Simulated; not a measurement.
# LuO6RuBa2, r2SCAN: a self-consistent calculation at fixed positions

Program: an electronic-structure code (development build), plane waves with its own PAW datasets. The cell is strained, with displaced atoms. It was generated, and needn't be a real material.

## Input

Lengths are in Å, energies in eV and positions fractional. Keys for the starting density, mixing and convergence are left out.

```yaml
crystal:
  lattice:
    - [0.02638, 4.120361, 4.125044]
    - [4.093583, 0.036797, 4.114627]
    - [4.103521, 4.119882, 0.026858]
  atoms:
    - { symbol: Lu, position: [0.990198, 0.031634, 0.99418] }
    - { symbol: O, position: [0.761411, 0.231092, 0.268656] }
    - { symbol: O, position: [0.247003, 0.756125, 0.256566] }
    - { symbol: O, position: [0.241554, 0.735755, 0.742056] }
    - { symbol: O, position: [0.757505, 0.245494, 0.734284] }
    - { symbol: O, position: [0.241784, 0.267742, 0.753512] }
    - { symbol: O, position: [0.700355, 0.752613, 0.290744] }
    - { symbol: Ru, position: [0.495189, 0.523384, 0.475387] }
    - { symbol: Ba, position: [0.246297, 0.233696, 0.256302] }
    - { symbol: Ba, position: [0.733862, 0.727715, 0.746873] }
kpoints:
  mp_grid: { grid: [4, 4, 4], shift: [0.5, 0.5, 0.5] }
magnetization:
  spin_polarized: false
scf:
  occupations: { method: fermi_dirac }
  lower_state_search: "off"
hamiltonian:
  pseudopotentials: { kind: paw }
  xc: r2scan
basis:
  ecutwfc: 500
```

## Result

- Free energy: -35984.5223 eV per cell, -3598.4522 eV per atom (its zero depends on the PAW datasets)
- Energy extrapolated to zero smearing: -35984.3877 eV per cell
- Valence electrons: 97
- k-points at the start of the run: 32
- Spin: not polarised

Electrons near each atom are the smooth valence density's integral over a sphere (radii in Å: Lu 1.40, O 0.95, Ru 1.40, Ba 1.40). The spheres may overlap, only waves up to 11 Å⁻¹ are summed, and the values aren't ionic charges.

| Atom | Electrons |
|---|---|
| Lu 1 | 23.75 |
| O 2 | 5.77 |
| O 3 | 5.75 |
| O 4 | 5.70 |
| O 5 | 5.72 |
| O 6 | 5.75 |
| O 7 | 5.78 |
| Ru 8 | 15.83 |
| Ba 9 | 7.40 |
| Ba 10 | 7.41 |

Long-wave Fourier components of the smooth valence density, as its integral over the cell times exp(-iG·r), in electrons:

| h k l | d, Å | Re | Im |
|---|---|---|---|
| 1 1 1 | 4.766 | 6.51 | -2.50 |
| 1 0 0 | 4.726 | 7.56 | 0.58 |
| 0 0 1 | 4.725 | 5.25 | -0.83 |
| 0 1 0 | 4.710 | 7.92 | -2.41 |
| 1 1 0 | 4.106 | 31.6 | -6.49 |
| 1 0 1 | 4.101 | 31.0 | 3.40 |
| 0 1 1 | 4.085 | 30.9 | -6.91 |
| 2 1 1 | 2.915 | 23.5 | 0.56 |
| 1 1 2 | 2.907 | 23.4 | -0.28 |
| 1 2 1 | 2.902 | 22.7 | -4.82 |
| 1 0 -1 | 2.890 | 24.0 | -3.57 |
| 0 1 -1 | 2.889 | 22.6 | -4.97 |
| 1 -1 0 | 2.882 | 22.5 | 8.81 |
| 2 1 2 | 2.486 | 5.13 | -2.01 |

This state isn't known to be the ground state.
